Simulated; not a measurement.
# Zn4Ba, HSE06: a self-consistent calculation at fixed positions

Program: an electronic-structure code (development build), plane waves with its own PAW datasets. The cell is a known structure type with other elements put in, then strained and with its atoms displaced. It was generated, and needn't be a real material.

## Input

Lengths are in Å, energies in eV and positions fractional. Keys for the starting density, mixing and convergence are left out.

```yaml
crystal:
  lattice:
    - [-0.027881, 4.273248, 0.006012]
    - [4.245092, -0.027881, -0.028954]
    - [2.142925, 2.115558, -5.00498]
  atoms:
    - { symbol: Zn, position: [0.762077, 0.254615, 0.506309] }
    - { symbol: Zn, position: [0.239417, 0.744339, 0.494949] }
    - { symbol: Zn, position: [0.362913, 0.365752, 0.252243] }
    - { symbol: Zn, position: [0.627113, 0.611531, 0.752035] }
    - { symbol: Ba, position: [0.001888, 0.035387, 0.001145] }
kpoints:
  mp_grid: { grid: [3, 3, 2], shift: [0, 0, 0] }
magnetization:
  spin_polarized: false
scf:
  occupations: { method: fermi_dirac, width: 0.0239 }
hamiltonian:
  pseudopotentials: { kind: paw }
  xc: hse06
basis:
  ecutwfc: 420
```

## Result

The hybrid ran on the mesh above. Its free energy and density were then corrected to a 5×5×4 mesh, by adding the change that a PBE run showed between the two meshes.

- Free energy: -19229.7488 eV per cell, -3845.9498 eV per atom (its zero depends on the PAW datasets)
- Valence electrons: 58
- k-points at the start of the run: 10
- Spin: not polarised

Electrons near each atom are the smooth valence density's integral over a sphere (radii in Å: Zn 1.40, Ba 1.40). The spheres may overlap, only waves up to 11 Å⁻¹ are summed, and the values aren't ionic charges.

| Atom | Electrons |
|---|---|
| Zn 1 | 11.51 |
| Zn 2 | 11.51 |
| Zn 3 | 11.61 |
| Zn 4 | 11.60 |
| Ba 5 | 7.52 |

Long-wave Fourier components of the smooth valence density, as its integral over the cell times exp(-iG·r), in electrons:

| h k l | d, Å | Re | Im |
|---|---|---|---|
| 0 0 1 | 4.993 | -14.3 | 0.04 |
| 1 0 0 | 3.932 | -6.48 | -0.47 |
| 0 1 1 | 3.926 | -7.09 | -1.96 |
| 1 0 1 | 3.925 | -11.1 | -0.34 |
| 0 1 0 | 3.887 | -9.36 | -2.13 |
| 1 -1 0 | 3.031 | 3.44 | 0.15 |
| 1 1 1 | 2.992 | 3.42 | 0.83 |
| 0 1 2 | 2.637 | 12.1 | -0.07 |
| 1 0 -1 | 2.629 | 13.5 | 0.51 |
| 1 0 2 | 2.623 | 15.3 | -0.05 |
| 1 -1 -1 | 2.605 | 17.0 | 0.50 |
| 0 1 -1 | 2.602 | 13.1 | 0.41 |
| 1 -1 1 | 2.578 | 18.7 | 0.27 |
| 1 1 2 | 2.575 | 18.0 | -0.71 |

This state isn't known to be the ground state.
